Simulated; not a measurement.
# Nd2Rh4, r2SCAN: a self-consistent calculation at fixed positions

Program: an electronic-structure code (development build), plane waves with its own PAW datasets. The cell is a known structure type with other elements put in, at an estimated volume. It was generated, and needn't be a real material.

## Input

Lengths are in Å, energies in eV and positions fractional. Keys for the starting density, mixing and convergence are left out.

```yaml
crystal:
  lattice:
    - [0.0, 3.789438, 3.789438]
    - [3.789438, 0.0, 3.789438]
    - [3.789438, 3.789438, 0.0]
  atoms:
    - { symbol: Nd, position: [0.0, 0.0, 0.0] }
    - { symbol: Nd, position: [0.25, 0.25, 0.25] }
    - { symbol: Rh, position: [0.625, 0.625, 0.625] }
    - { symbol: Rh, position: [0.125, 0.625, 0.625] }
    - { symbol: Rh, position: [0.625, 0.625, 0.125] }
    - { symbol: Rh, position: [0.625, 0.125, 0.625] }
kpoints:
  mp_grid: { grid: [4, 4, 4], shift: [0.0, 0.0, 0.0] }
magnetization:
  spin_polarized: false
scf:
  occupations: { method: fermi_dirac, width: 0.011 }
  lower_state_search: standard
hamiltonian:
  pseudopotentials: { kind: paw }
  xc: r2scan
basis:
  ecutwfc: 500
```

## Result

- Free energy: -40350.0932 eV per cell, -6725.0155 eV per atom (its zero depends on the PAW datasets)
- Energy extrapolated to zero smearing: -40350.0873 eV per cell
- Valence electrons: 96
- k-points at the start of the run: 36 (the crystal's symmetry wasn't imposed)
- Spin: not polarised

Electrons near each atom are the smooth valence density's integral over a sphere (radii in Å: Nd 1.40, Rh 1.40). The spheres may overlap, only waves up to 11 Å⁻¹ are summed, and the values aren't ionic charges.

| Atom | Electrons |
|---|---|
| Nd 1 | 11.63 |
| Nd 2 | 11.63 |
| Rh 3 | 16.39 |
| Rh 4 | 16.39 |
| Rh 5 | 16.39 |
| Rh 6 | 16.39 |

Long-wave Fourier components of the smooth valence density, as the integral over the cell of the density times exp(-iG·r), in electrons:

| h k l | d, Å | Re | Im |
|---|---|---|---|
| 0 1 0 | 4.376 | -9.76 | 9.76 |
| 1 0 0 | 4.376 | -9.77 | 9.77 |
| 0 0 1 | 4.376 | -9.77 | 9.77 |
| 1 1 1 | 4.376 | -9.77 | -9.77 |
| 1 -1 0 | 2.679 | 11.0 | 0.00 |
| 0 1 -1 | 2.679 | 11.0 | 0.00 |
| 1 0 -1 | 2.679 | 11.0 | 0.00 |
| 1 2 1 | 2.679 | 11.0 | 0.00 |
| 2 1 1 | 2.679 | 11.0 | 0.00 |
| 1 1 2 | 2.679 | 11.0 | 0.00 |
| 0 2 1 | 2.285 | 15.6 | 15.6 |
| 1 1 -1 | 2.285 | 15.6 | -15.6 |
| 1 2 0 | 2.285 | 15.6 | 15.6 |
| 1 -1 1 | 2.285 | 15.6 | -15.6 |

This state isn't known to be the ground state. Spin polarisation was switched off, and a magnetic state may lie much lower.
